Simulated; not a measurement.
# Rb2F6V2, PBE: a self-consistent calculation at fixed positions

Program: an electronic-structure code (development build), plane waves with its own PAW datasets. The cell is disordered. It was generated, and needn't be a real material.

## Input

Lengths are in Å, energies in eV and positions fractional. Keys for the starting density, mixing and convergence are left out.

```yaml
crystal:
  lattice:
    - [6.25349, 0.099623, 0.263501]
    - [0.093674, 5.5212, 1.002852]
    - [1.38842, 0.819955, 4.92787]
  atoms:
    - { symbol: Rb, position: [0.599994, 0.462147, 0.939132] }
    - { symbol: Rb, position: [0.35239, 0.835714, 0.393847] }
    - { symbol: F, position: [0.936081, 0.693613, 0.482026] }
    - { symbol: F, position: [0.191337, 0.000671, 0.833609] }
    - { symbol: F, position: [0.986956, 0.253139, 0.875333] }
    - { symbol: F, position: [0.9911, 0.767611, 0.848239] }
    - { symbol: F, position: [0.819318, 0.891804, 0.150186] }
    - { symbol: F, position: [0.059385, 0.051651, 0.132877] }
    - { symbol: V, position: [0.699713, 0.058945, 0.606095] }
    - { symbol: V, position: [0.099132, 0.352198, 0.393715] }
kpoints:
  mp_grid: { grid: [3, 4, 4], shift: [0.5, 0.5, 0.0] }
magnetization:
  spin_polarized: false
scf:
  occupations: { method: fermi_dirac }
  lower_state_search: "off"
hamiltonian:
  pseudopotentials: { kind: paw }
  xc: pbe
basis:
  ecutwfc: 420
```

## Result

- Free energy: -17189.8589 eV per cell, -1718.9859 eV per atom (its zero depends on the PAW datasets)
- Energy extrapolated to zero smearing: -17189.6266 eV per cell
- Valence electrons: 86
- k-points at the start of the run: 24
- Spin: not polarised

Electrons near each atom are the smooth valence density's integral over a sphere (radii in Å: Rb 1.40, F 0.96, V 1.40). The spheres may overlap, only waves up to 11 Å⁻¹ are summed, and the values aren't ionic charges.

| Atom | Electrons |
|---|---|
| Rb 1 | 7.51 |
| Rb 2 | 7.55 |
| F 3 | 6.65 |
| F 4 | 6.66 |
| F 5 | 6.70 |
| F 6 | 6.62 |
| F 7 | 6.63 |
| F 8 | 6.71 |
| V 9 | 11.53 |
| V 10 | 11.61 |

Long-wave Fourier components of the smooth valence density, as its integral over the cell times exp(-iG·r), in electrons:

| h k l | d, Å | Re | Im |
|---|---|---|---|
| 1 0 0 | 5.937 | 26.5 | 3.72 |
| 0 1 0 | 5.285 | 16.6 | -0.30 |
| 0 0 1 | 4.646 | -2.67 | 3.09 |
| 1 0 1 | 4.391 | -3.07 | -0.99 |
| 0 1 1 | 4.268 | 4.68 | 1.65 |
| 1 -1 0 | 4.091 | 5.96 | 4.17 |
| 1 1 1 | 3.926 | 14.2 | -3.08 |
| 1 1 0 | 3.818 | 0.14 | 0.34 |
| 1 0 -1 | 3.202 | 7.59 | 1.61 |
| 1 -1 -1 | 3.136 | 8.96 | -4.74 |
| 0 1 -1 | 3.024 | 1.21 | -3.98 |
| 1 -1 1 | 3.009 | 26.2 | -15.7 |
| 2 0 0 | 2.969 | 6.91 | -9.94 |
| 2 0 1 | 2.960 | 11.9 | -1.81 |

This state isn't known to be the ground state.
